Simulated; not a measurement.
# Cr3AlB4, a composed functional: a self-consistent calculation at fixed positions

Program: an electronic-structure code (development build), plane waves with its own PAW datasets. The cell is a slab in vacuum. It was generated, and needn't be a real material.

## Input

Lengths are in Å, energies in eV and positions fractional. Keys for the starting density, mixing and convergence are left out.

```yaml
crystal:
  lattice:
    - [2.991693, 0.0, 0.0]
    - [-0.101765, 8.073019, 0.0]
    - [0.0, 0.0, 18.45585061]
  atoms:
    - { symbol: Cr, position: [0.000181, 0.309505, 0.46103095] }
    - { symbol: Cr, position: [0.021404, 0.684009, 0.46055856] }
    - { symbol: Al, position: [0.55744, 0.493143, 0.53944144] }
    - { symbol: B, position: [0.517235, 0.222923, 0.5367047] }
    - { symbol: B, position: [0.544039, 0.786663, 0.53514053] }
    - { symbol: B, position: [0.054563, 0.10325, 0.53524376] }
    - { symbol: B, position: [0.051973, 0.886598, 0.53063821] }
    - { symbol: Cr, position: [0.518387, 0.996429, 0.4624313] }
kpoints:
  mp_grid: { grid: [6, 3, 1], shift: [0.0, 0.0, 0.0] }
magnetization:
  spin_polarized: false
scf:
  occupations: { method: fermi_dirac }
  lower_state_search: "off"
hamiltonian:
  pseudopotentials: { kind: paw }
  xc: { exchange: r2scan, correlation: pbe }
efield:
  axis: 3
  dipole_correction: true
  amplitude: -0.258
basis:
  ecutwfc: 500
```

## Result

- Free energy: -11304.7568 eV per cell, -1413.0946 eV per atom (its zero depends on the PAW datasets)
- Energy extrapolated to zero smearing: -11304.6155 eV per cell
- Valence electrons: 57
- k-points at the start of the run: 10
- Spin: not polarised

Electrons near each atom are the smooth valence density's integral over a sphere (radii in Å: Cr 1.40, Al 1.40, B 1.15). The spheres may overlap, only waves up to 11 Å⁻¹ are summed, and the values aren't ionic charges.

| Atom | Electrons |
|---|---|
| Cr 1 | 13.42 |
| Cr 2 | 13.40 |
| Al 3 | 2.28 |
| B 4 | 3.14 |
| B 5 | 3.19 |
| B 6 | 3.25 |
| B 7 | 3.47 |
| Cr 8 | 13.62 |

Long-wave Fourier components of the smooth valence density, as its integral over the cell times exp(-iG·r), in electrons:

| h k l | d, Å | Re | Im |
|---|---|---|---|
| 0 0 1 | 18.456 | -54.5 | -6.68 |
| 0 0 2 | 9.228 | 47.6 | 12.7 |
| 0 1 0 | 8.073 | 6.00 | 0.08 |
| 0 1 1 | 7.396 | -5.67 | -0.11 |
| 0 1 -1 | 7.396 | -5.96 | -0.06 |
| 0 0 3 | 6.152 | -37.7 | -17.6 |
| 0 1 2 | 6.076 | 5.04 | 0.14 |
| 0 1 -2 | 6.076 | 5.53 | 0.08 |
| 0 1 3 | 4.893 | -4.18 | -0.14 |
| 0 1 -3 | 4.893 | -4.76 | -0.13 |
| 0 0 4 | 4.614 | 26.4 | 20.9 |
| 0 2 0 | 4.037 | -6.24 | 0.27 |
| 0 1 4 | 4.006 | 3.21 | 0.14 |
| 0 1 -4 | 4.006 | 3.74 | 0.15 |

This state isn't known to be the ground state.
